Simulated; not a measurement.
# H4K2N2, HSE06: a self-consistent calculation at fixed positions

Program: an electronic-structure code (development build), plane waves with its own PAW datasets. The cell is strained, with displaced atoms. It was generated, and needn't be a real material.

## Input

Lengths are in Å, energies in eV and positions fractional. Keys for the starting density, mixing and convergence are left out.

```yaml
crystal:
  lattice:
    - [4.602925, -0.087885, 0.02457]
    - [-0.074815, 3.928828, 0.039291]
    - [-0.598021, 0.074362, 6.308777]
  atoms:
    - { symbol: H, position: [0.271548, 0.045512, 0.882655] }
    - { symbol: H, position: [0.712248, 0.552597, 0.122232] }
    - { symbol: H, position: [0.705833, 0.982273, 0.125493] }
    - { symbol: H, position: [0.270681, 0.482308, 0.87558] }
    - { symbol: K, position: [0.254553, 0.198884, 0.29504] }
    - { symbol: K, position: [0.748167, 0.751221, 0.724328] }
    - { symbol: "N", position: [0.270157, 0.245796, 0.774442] }
    - { symbol: "N", position: [0.702612, 0.768142, 0.219104] }
kpoints:
  mp_grid: { grid: [3, 3, 2], shift: [0, 0, 0] }
magnetization:
  spin_polarized: false
scf:
  occupations: { method: fermi_dirac }
hamiltonian:
  pseudopotentials: { kind: paw }
  xc: hse06
basis:
  ecutwfc: 420
```

## Result

The hybrid ran on the mesh above. Its free energy and density were then corrected to a 4×5×3 mesh, by adding the change that a PBE run showed between the two meshes.

- Free energy: -3910.9293 eV per cell, -488.8662 eV per atom (its zero depends on the PAW datasets)
- Valence electrons: 32
- k-points at the start of the run: 10
- Spin: not polarised

Electrons near each atom are the smooth valence density's integral over a sphere (radii in Å: H 0.66, K 1.40, N 1.02). The spheres may overlap, only waves up to 11 Å⁻¹ are summed, and the values aren't ionic charges.

| Atom | Electrons |
|---|---|
| H 1 | 0.96 |
| H 2 | 0.90 |
| H 3 | 0.98 |
| H 4 | 0.80 |
| K 5 | 7.83 |
| K 6 | 7.83 |
| N 7 | 5.06 |
| N 8 | 5.16 |

Long-wave Fourier components of the smooth valence density, as its integral over the cell times exp(-iG·r), in electrons:

| h k l | d, Å | Re | Im |
|---|---|---|---|
| 0 0 1 | 6.311 | 0.73 | 0.21 |
| 1 0 0 | 4.582 | -2.73 | -0.19 |
| 0 1 0 | 3.926 | 2.61 | 0.34 |
| 1 0 -1 | 3.875 | 1.38 | -0.10 |
| 1 0 1 | 3.561 | -2.54 | 1.63 |
| 0 1 1 | 3.364 | -2.69 | -1.30 |
| 0 1 -1 | 3.304 | 1.89 | 2.77 |
| 0 0 2 | 3.155 | -16.5 | 0.89 |
| 1 -1 0 | 3.036 | 17.4 | -0.66 |
| 1 1 0 | 2.930 | -17.2 | -1.73 |
| 1 -1 -1 | 2.819 | -0.90 | 0.01 |
| 1 0 -2 | 2.713 | -6.56 | -0.65 |
| 1 1 -1 | 2.700 | 2.78 | 0.60 |
| 1 -1 1 | 2.660 | -0.40 | 1.22 |

This state isn't known to be the ground state.
